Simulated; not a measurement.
# RhCuCl2, a composed functional: a self-consistent calculation at fixed positions

Program: an electronic-structure code (development build), plane waves with its own PAW datasets. The cell is a known structure type with other elements put in, at an estimated volume. It was generated, and needn't be a real material.

## Input

Lengths are in Å, energies in eV and positions fractional. Keys for the starting density, mixing and convergence are left out.

```yaml
crystal:
  lattice:
    - [3.80878, 0.0, 0.0]
    - [-1.90439, 3.298503, 0.0]
    - [0.0, -2.198998, 7.087019]
  atoms:
    - { symbol: Rh, position: [0.5, 0.0, 0.5] }
    - { symbol: Cu, position: [0.0, 0.0, 0.0] }
    - { symbol: Cl, position: [0.111, 0.222, 0.333] }
    - { symbol: Cl, position: [0.889, 0.778, 0.667] }
kpoints:
  mp_grid: { grid: [3, 3, 2], shift: [0, 0, 0] }
magnetization:
  spin_polarized: false
scf:
  occupations: { method: fermi_dirac }
hamiltonian:
  pseudopotentials: { kind: paw }
  xc:
    exchange: pbe
    correlation: pbe
    exx: { coeff: 0.203, omega: 0.141 }
basis:
  ecutwfc: 420
```

## Result

The hybrid ran on the mesh above. Its free energy and density were then corrected to a 6×6×3 mesh, by adding the change that a PBE run showed between the two meshes.

- Free energy: -15188.1155 eV per cell, -3797.0289 eV per atom (its zero depends on the PAW datasets)
- Valence electrons: 50
- k-points at the start of the run: 8
- Spin: not polarised

Electrons near each atom are the smooth valence density's integral over a sphere (radii in Å: Rh 1.40, Cu 1.40, Cl 1.28). The spheres may overlap, only waves up to 11 Å⁻¹ are summed, and the values aren't ionic charges.

| Atom | Electrons |
|---|---|
| Rh 1 | 16.13 |
| Cu 2 | 18.16 |
| Cl 3 | 6.28 |
| Cl 4 | 6.28 |

Long-wave Fourier components of the smooth valence density, as its integral over the cell times exp(-iG·r), in electrons:

| h k l | d, Å | Re | Im |
|---|---|---|---|
| 0 0 1 | 7.087 | -3.71 | 0.00 |
| 0 0 2 | 3.543 | 23.3 | 0.00 |
| 0 1 -1 | 3.260 | 9.54 | 0.00 |
| 1 0 0 | 3.260 | 9.53 | 0.00 |
| 1 -1 0 | 3.260 | 9.53 | 0.00 |
| 0 1 0 | 3.150 | 27.4 | 0.00 |
| 1 0 -1 | 3.150 | 27.4 | 0.00 |
| 1 -1 1 | 3.150 | 27.4 | 0.00 |
| 0 1 -2 | 2.803 | 18.5 | 0.00 |
| 1 0 1 | 2.803 | 18.5 | 0.00 |
| 1 -1 -1 | 2.803 | 18.5 | 0.00 |
| 1 0 -2 | 2.606 | -0.90 | 0.00 |
| 1 -1 2 | 2.606 | -0.90 | 0.00 |
| 0 1 1 | 2.606 | -0.90 | 0.00 |

A later search on this cell and these settings reached a state 47 meV per atom lower, so the state above isn't the ground state.
